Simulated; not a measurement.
# ReK2Br6, PBE: a self-consistent calculation at fixed positions

Program: an electronic-structure code (development build), plane waves with its own PAW datasets. The cell is a known structure type with other elements put in, then strained and with its atoms displaced. It was generated, and needn't be a real material.

## Input

Lengths are in Å, energies in eV and positions fractional. Keys for the starting density, mixing and convergence are left out.

```yaml
crystal:
  lattice:
    - [-0.000232, 5.282865, 5.271584]
    - [5.189337, 0.016909, 5.254444]
    - [5.173017, 5.249405, 0.033228]
  atoms:
    - { symbol: Re, position: [0.995246, 0.961374, 0.993506] }
    - { symbol: K, position: [0.303573, 0.222577, 0.272847] }
    - { symbol: K, position: [0.763201, 0.745963, 0.734309] }
    - { symbol: Br, position: [0.737348, 0.25377, 0.246513] }
    - { symbol: Br, position: [0.197027, 0.737472, 0.242248] }
    - { symbol: Br, position: [0.23665, 0.738235, 0.732825] }
    - { symbol: Br, position: [0.800502, 0.244776, 0.721683] }
    - { symbol: Br, position: [0.257599, 0.223998, 0.757817] }
    - { symbol: Br, position: [0.771287, 0.732868, 0.257157] }
kpoints:
  mp_grid: { grid: [3, 3, 3], shift: [0.5, 0.5, 0.0] }
magnetization:
  spin_polarized: false
scf:
  occupations: { method: fermi_dirac }
  lower_state_search: "off"
hamiltonian:
  pseudopotentials: { kind: paw }
  xc: pbe
basis:
  ecutwfc: 420
```

## Result

- Free energy: -30650.1383 eV per cell, -3405.5709 eV per atom (its zero depends on the PAW datasets)
- Energy extrapolated to zero smearing: -30649.9750 eV per cell
- Valence electrons: 75
- k-points at the start of the run: 14
- Spin: not polarised

Electrons near each atom are the smooth valence density's integral over a sphere (radii in Å: Re 1.40, K 1.40, Br 1.40). The spheres may overlap, only waves up to 11 Å⁻¹ are summed, and the values aren't ionic charges.

| Atom | Electrons |
|---|---|
| Re 1 | 13.51 |
| K 2 | 7.80 |
| K 3 | 7.78 |
| Br 4 | 6.03 |
| Br 5 | 6.20 |
| Br 6 | 6.09 |
| Br 7 | 6.11 |
| Br 8 | 6.04 |
| Br 9 | 6.18 |

Long-wave Fourier components of the smooth valence density, as the integral over the cell of the density times exp(-iG·r), in electrons:

| h k l | d, Å | Re | Im |
|---|---|---|---|
| 1 0 0 | 6.056 | 14.9 | 0.74 |
| 1 1 1 | 6.056 | 17.4 | 3.77 |
| 0 1 0 | 6.030 | 12.8 | 2.96 |
| 0 0 1 | 6.005 | 9.60 | 0.46 |
| 1 0 1 | 5.258 | 9.43 | 2.89 |
| 1 1 0 | 5.246 | 7.33 | 6.09 |
| 0 1 1 | 5.181 | 7.69 | 4.03 |
| 2 1 1 | 3.732 | 13.3 | 1.01 |
| 1 -1 0 | 3.696 | 12.8 | -7.46 |
| 0 1 -1 | 3.696 | 13.3 | 2.12 |
| 1 2 1 | 3.692 | 11.8 | 3.94 |
| 1 1 2 | 3.684 | 13.1 | -2.74 |
| 1 0 -1 | 3.681 | 12.8 | -2.85 |
| 2 0 1 | 3.176 | 9.33 | -1.31 |

This state isn't known to be the ground state.
